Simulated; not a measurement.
# LuH2, r2SCAN: a self-consistent calculation at fixed positions

Program: an electronic-structure code (development build), plane waves with its own PAW datasets. The cell is strained, with displaced atoms. It was generated, and needn't be a real material.

## Input

Lengths are in Å, energies in eV and positions fractional. Keys for the starting density, mixing and convergence are left out.

```yaml
crystal:
  lattice:
    - [-0.008963, 2.516138, 2.443915]
    - [2.522782, -0.035103, 2.470055]
    - [2.481217, 2.500715, 0.006461]
  atoms:
    - { symbol: Lu, position: [0.011528, 0.993924, 0.104279] }
    - { symbol: H, position: [0.248374, 0.313692, 0.291079] }
    - { symbol: H, position: [0.697533, 0.750995, 0.783457] }
kpoints:
  mp_grid: { grid: [6, 6, 6], shift: [0.0, 0.0, 0.5] }
magnetization:
  spin_polarized: false
scf:
  occupations: { method: fermi_dirac }
  lower_state_search: "off"
hamiltonian:
  pseudopotentials: { kind: paw }
  xc: r2scan
basis:
  ecutwfc: 500
```

## Result

- Free energy: -14777.5186 eV per cell, -4925.8395 eV per atom (its zero depends on the PAW datasets)
- Energy extrapolated to zero smearing: -14777.5093 eV per cell
- Valence electrons: 27
- k-points at the start of the run: 108
- Spin: not polarised

Electrons near each atom are the smooth valence density's integral over a sphere (radii in Å: Lu 1.40, H 0.66). The spheres may overlap, only waves up to 11 Å⁻¹ are summed, and the values aren't ionic charges.

| Atom | Electrons |
|---|---|
| Lu 1 | 23.01 |
| H 2 | 0.73 |
| H 3 | 0.74 |

Long-wave Fourier components of the smooth valence density, as its integral over the cell times exp(-iG·r), in electrons:

| h k l | d, Å | Re | Im |
|---|---|---|---|
| 0 1 0 | 2.920 | 16.6 | 0.71 |
| 1 0 0 | 2.879 | 16.5 | -1.25 |
| 1 1 1 | 2.867 | 13.4 | -10.8 |
| 0 0 1 | 2.857 | 13.2 | -10.1 |
| 1 0 1 | 2.526 | 10.2 | -10.2 |
| 0 1 1 | 2.506 | 11.3 | -8.32 |
| 1 1 0 | 2.454 | 13.9 | -0.47 |
| 1 -1 0 | 1.797 | 11.9 | -0.91 |
| 0 1 -1 | 1.767 | 9.23 | 6.99 |
| 1 2 1 | 1.765 | 9.31 | -6.95 |
| 1 1 2 | 1.761 | 3.11 | -11.0 |
| 2 1 1 | 1.753 | 8.54 | -7.54 |
| 1 0 -1 | 1.742 | 9.69 | 6.22 |
| 1 -1 1 | 1.531 | 6.41 | -6.13 |

This state isn't known to be the ground state.
